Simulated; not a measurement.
# Cu4O4Bi2, PBE with spin-orbit coupling: a self-consistent calculation at fixed positions

Program: an electronic-structure code (development build), plane waves with its own PAW datasets. The cell is a known structure type with other elements put in, at an estimated volume. It was generated, and needn't be a real material.

## Input

Lengths are in Å, energies in eV and positions fractional. Keys for the starting density, mixing and convergence are left out.

```yaml
crystal:
  lattice:
    - [2.723971, 4.194197, 3.148607]
    - [5.854069, 0.0, 0.0]
    - [-2.723971, 4.194197, -3.148607]
  atoms:
    - { symbol: Cu, position: [0.0, 0.5, 0.5] }
    - { symbol: Cu, position: [0.0, 0.0, 0.5] }
    - { symbol: O, position: [0.641, 0.865, 0.749] }
    - { symbol: O, position: [0.249, 0.635, 0.141] }
    - { symbol: O, position: [0.359, 0.135, 0.251] }
    - { symbol: O, position: [0.751, 0.365, 0.859] }
    - { symbol: Bi, position: [0.375, 0.75, 0.875] }
    - { symbol: Bi, position: [0.625, 0.25, 0.125] }
    - { symbol: Cu, position: [0.5, 0.0, 0.5] }
    - { symbol: Cu, position: [0.0, 0.5, 0.0] }
kpoints:
  mp_grid: { grid: [4, 4, 4], shift: [0.5, 0.0, 0.5] }
magnetization:
  noncollinear: true
  spin_orbit: true
scf:
  occupations: { method: fermi_dirac }
hamiltonian:
  pseudopotentials: { kind: paw_fr }
  xc: pbe
basis:
  ecutwfc: 420
```

## Result

- Free energy: -53642.2003 eV per cell, -5364.2200 eV per atom (its zero depends on the PAW datasets)
- Energy extrapolated to zero smearing: -53642.1250 eV per cell
- Valence electrons: 130
- k-points at the start of the run: 22
- Spin: spinor wavefunctions, with every site's spin moment under 0.01 μB

Electrons near each atom are the smooth valence density's integral over a sphere (radii in Å: Cu 1.40, O 0.95, Bi 1.40). The spheres may overlap, only waves up to 11 Å⁻¹ are summed, and the values aren't ionic charges.

| Atom | Electrons |
|---|---|
| Cu 1 | 18.40 |
| Cu 2 | 18.40 |
| O 3 | 5.64 |
| O 4 | 5.64 |
| O 5 | 5.64 |
| O 6 | 5.64 |
| Bi 7 | 12.83 |
| Bi 8 | 12.83 |
| Cu 9 | 18.48 |
| Cu 10 | 18.48 |

Long-wave Fourier components of the smooth valence density, as its integral over the cell times exp(-iG·r), in electrons:

| h k l | d, Å | Re | Im |
|---|---|---|---|
| 0 0 1 | 5.036 | -11.1 | 0.00 |
| 1 0 0 | 5.036 | 11.1 | 0.00 |
| 0 1 -1 | 4.794 | -20.5 | 0.00 |
| 1 1 0 | 4.794 | -20.5 | 0.00 |
| 1 0 1 | 4.194 | -15.8 | 0.00 |
| 1 0 -1 | 3.149 | -2.32 | 0.00 |
| 1 1 1 | 3.045 | 24.5 | 0.00 |
| 1 -1 1 | 3.045 | -24.5 | 0.00 |
| 0 1 -2 | 2.951 | 4.38 | 0.00 |
| 2 1 0 | 2.951 | -4.38 | 0.00 |
| 1 2 -1 | 2.921 | 2.81 | 0.00 |
| 0 1 1 | 2.698 | -42.4 | 0.00 |
| 1 -1 0 | 2.698 | -42.4 | 0.00 |
| 0 2 -1 | 2.585 | -23.0 | 0.00 |

This state isn't known to be the ground state.
